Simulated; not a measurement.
# Eu6As6, PBE: a self-consistent calculation at fixed positions

Program: an electronic-structure code (development build), plane waves with its own PAW datasets. The cell is strained, with displaced atoms. It was generated, and needn't be a real material.

## Input

Lengths are in Å, energies in eV and positions fractional. Keys for the starting density, mixing and convergence are left out.

```yaml
crystal:
  lattice:
    - [4.311993, 7.033504, 0.111298]
    - [-4.141903, 6.935302, -0.077163]
    - [0.1418, 0.014829, 6.130796]
  atoms:
    - { symbol: Eu, position: [0.687222, 0.324997, 0.493412] }
    - { symbol: Eu, position: [0.31192, 0.021196, 0.513236] }
    - { symbol: Eu, position: [0.008892, 0.688224, 0.522833] }
    - { symbol: As, position: [0.999448, 0.019835, 0.301696] }
    - { symbol: As, position: [0.002985, 0.991292, 0.710109] }
    - { symbol: Eu, position: [0.343683, 0.64019, 0.001269] }
    - { symbol: Eu, position: [0.647233, 0.014327, 0.012239] }
    - { symbol: Eu, position: [0.993347, 0.343553, 0.983422] }
    - { symbol: As, position: [0.337281, 0.336323, 0.173809] }
    - { symbol: As, position: [0.328657, 0.339123, 0.773085] }
    - { symbol: As, position: [0.66274, 0.671001, 0.203457] }
    - { symbol: As, position: [0.686313, 0.665387, 0.80305] }
kpoints:
  mp_grid: { grid: [3, 3, 3], shift: [0.5, 0.5, 0.0] }
magnetization:
  spin_polarized: false
scf:
  occupations: { method: fermi_dirac }
  lower_state_search: "off"
hamiltonian:
  pseudopotentials: { kind: paw }
  xc: pbe
basis:
  ecutwfc: 420
```

## Result

- Free energy: -81707.3461 eV per cell, -6808.9455 eV per atom (its zero depends on the PAW datasets)
- Energy extrapolated to zero smearing: -81704.7188 eV per cell
- Valence electrons: 192
- k-points at the start of the run: 14
- Spin: not polarised

Electrons near each atom are the smooth valence density's integral over a sphere (radii in Å: Eu 1.40, As 1.40). The spheres may overlap, only waves up to 11 Å⁻¹ are summed, and the values aren't ionic charges.

| Atom | Electrons |
|---|---|
| Eu 1 | 14.70 |
| Eu 2 | 14.71 |
| Eu 3 | 14.76 |
| As 4 | 14.14 |
| As 5 | 14.18 |
| Eu 6 | 14.78 |
| Eu 7 | 14.75 |
| Eu 8 | 14.74 |
| As 9 | 14.20 |
| As 10 | 14.17 |
| As 11 | 14.09 |
| As 12 | 14.12 |

Long-wave Fourier components of the smooth valence density, as its integral over the cell times exp(-iG·r), in electrons:

| h k l | d, Å | Re | Im |
|---|---|---|---|
| 1 0 0 | 7.304 | 2.48 | -0.39 |
| 0 1 0 | 7.152 | -1.10 | -4.19 |
| 1 1 0 | 6.983 | 0.94 | 1.53 |
| 0 0 1 | 6.126 | 8.93 | 4.42 |
| 1 0 1 | 4.792 | -16.4 | 6.77 |
| 0 1 -1 | 4.739 | -17.8 | 1.91 |
| 1 1 1 | 4.614 | -20.3 | -1.65 |
| 1 0 -1 | 4.601 | -22.7 | -4.31 |
| 1 1 -1 | 4.596 | -15.2 | 5.62 |
| 0 1 1 | 4.572 | -21.1 | -1.81 |
| 1 -1 0 | 4.223 | 37.0 | -1.07 |
| 2 1 0 | 4.118 | 41.0 | -4.27 |
| 1 2 0 | 4.037 | 29.1 | -2.29 |
| 2 0 0 | 3.652 | -2.74 | 0.20 |

This state isn't known to be the ground state.
